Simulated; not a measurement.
# BeTe, r2SCAN: a self-consistent calculation at fixed positions

Program: an electronic-structure code (development build), plane waves with its own PAW datasets. The cell matches entry 9008838 of the Crystallography Open Database, at 1.003 times its volume per atom.

## Input

Lengths are in Å, energies in eV and positions fractional. Keys for the starting density, mixing and convergence are left out.

```yaml
crystal:
  lattice:
    - [0.0, 2.773125, 2.773125]
    - [2.773125, 0.0, 2.773125]
    - [2.773125, 2.773125, 0.0]
  atoms:
    - { symbol: Be, position: [0.0, 0.0, 0.0] }
    - { symbol: Te, position: [0.25, 0.25, 0.25] }
kpoints:
  mp_grid: { grid: [6, 6, 6], shift: [0.0, 0.0, 0.0] }
magnetization:
  spin_polarized: false
scf:
  occupations: { method: gaussian, width: 0.0217 }
  lower_state_search: "off"
hamiltonian:
  pseudopotentials: { kind: paw }
  xc: r2scan
basis:
  ecutwfc: 500
```

## Result

- Free energy: -7089.0530 eV per cell, -3544.5265 eV per atom (its zero depends on the PAW datasets)
- Energy extrapolated to zero smearing: -7089.0530 eV per cell
- Valence electrons: 18
- k-points at the start of the run: 16
- Spin: not polarised

Electrons near each atom are the smooth valence density's integral over a sphere (radii in Å: Be 1.31, Te 1.40). The spheres may overlap, only waves up to 11 Å⁻¹ are summed, and the values aren't ionic charges.

| Atom | Electrons |
|---|---|
| Be 1 | 2.01 |
| Te 2 | 14.35 |

Long-wave Fourier components of the smooth valence density, as its integral over the cell times exp(-iG·r), in electrons:

| h k l | d, Å | Re | Im |
|---|---|---|---|
| 0 0 1 | 3.202 | 0.66 | -9.96 |
| 0 1 0 | 3.202 | 0.66 | -9.96 |
| 1 0 0 | 3.202 | 0.66 | -9.96 |
| 1 1 1 | 3.202 | 0.66 | 9.96 |
| 0 1 1 | 2.773 | -8.34 | 0.00 |
| 1 0 1 | 2.773 | -8.34 | 0.00 |
| 1 1 0 | 2.773 | -8.34 | 0.00 |
| 1 2 1 | 1.961 | 5.81 | 0.00 |
| 2 1 1 | 1.961 | 5.81 | 0.00 |
| 0 1 -1 | 1.961 | 5.81 | 0.00 |
| 1 0 -1 | 1.961 | 5.81 | 0.00 |
| 1 1 2 | 1.961 | 5.81 | 0.00 |
| 1 -1 0 | 1.961 | 5.81 | 0.00 |
| 0 1 2 | 1.672 | -0.11 | 4.53 |

This state isn't known to be the ground state.
